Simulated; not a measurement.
# PrFe2O4, r2SCAN: a self-consistent calculation at fixed positions

Program: an electronic-structure code (development build), plane waves with its own PAW datasets. The cell is a known structure type with other elements put in, then strained and with its atoms displaced. It was generated, and needn't be a real material.

## Input

Lengths are in Å, energies in eV and positions fractional. Keys for the starting density, mixing and convergence are left out.

```yaml
crystal:
  lattice:
    - [3.536083, 0.037056, 0.070211]
    - [-1.73595, 3.094191, -0.081275]
    - [-1.587631, 0.890177, 8.432567]
  atoms:
    - { symbol: Pr, position: [0.003648, 0.009025, 0.998122] }
    - { symbol: Fe, position: [0.2297, 0.787969, 0.644506] }
    - { symbol: Fe, position: [0.779542, 0.215596, 0.350157] }
    - { symbol: O, position: [0.294281, 0.709762, 0.881597] }
    - { symbol: O, position: [0.714483, 0.304219, 0.125282] }
    - { symbol: O, position: [0.118676, 0.86836, 0.385706] }
    - { symbol: O, position: [0.87701, 0.123884, 0.608508] }
kpoints:
  mp_grid: { grid: [6, 6, 2], shift: [0.5, 0.0, 0.5] }
magnetization:
  spin_polarized: false
scf:
  occupations: { method: fermi_dirac }
  lower_state_search: standard
hamiltonian:
  pseudopotentials: { kind: paw }
  xc: r2scan
basis:
  ecutwfc: 500
```

## Result

- Free energy: -18194.2687 eV per cell, -2599.1812 eV per atom (its zero depends on the PAW datasets)
- Energy extrapolated to zero smearing: -18194.0699 eV per cell
- Valence electrons: 69
- k-points at the start of the run: 36
- Spin: not polarised

Electrons near each atom are the smooth valence density's integral over a sphere (radii in Å: Pr 1.40, Fe 1.40, O 0.95). The spheres may overlap, only waves up to 11 Å⁻¹ are summed, and the values aren't ionic charges.

| Atom | Electrons |
|---|---|
| Pr 1 | 10.58 |
| Fe 2 | 15.52 |
| Fe 3 | 15.66 |
| O 4 | 5.76 |
| O 5 | 5.77 |
| O 6 | 5.59 |
| O 7 | 5.59 |

Long-wave Fourier components of the smooth valence density, as its integral over the cell times exp(-iG·r), in electrons:

| h k l | d, Å | Re | Im |
|---|---|---|---|
| 0 0 1 | 8.475 | -7.38 | -0.52 |
| 0 0 2 | 4.237 | 3.13 | -0.02 |
| 0 1 0 | 3.100 | 14.7 | -0.12 |
| 1 0 0 | 3.086 | 13.7 | -0.09 |
| 1 -1 -1 | 3.005 | 14.9 | -0.33 |
| 0 1 1 | 3.001 | -23.7 | 0.13 |
| 1 0 -1 | 2.999 | -23.2 | 0.77 |
| 1 -1 0 | 2.994 | -23.2 | 0.44 |
| 0 1 -1 | 2.829 | 14.6 | -0.89 |
| 0 0 3 | 2.825 | 24.2 | 1.82 |
| 1 0 1 | 2.810 | 16.0 | -0.72 |
| 1 -1 -2 | 2.694 | 13.8 | 0.00 |
| 1 -1 1 | 2.671 | 9.32 | 0.20 |
| 1 0 -2 | 2.624 | 10.9 | -1.43 |

This state isn't known to be the ground state.
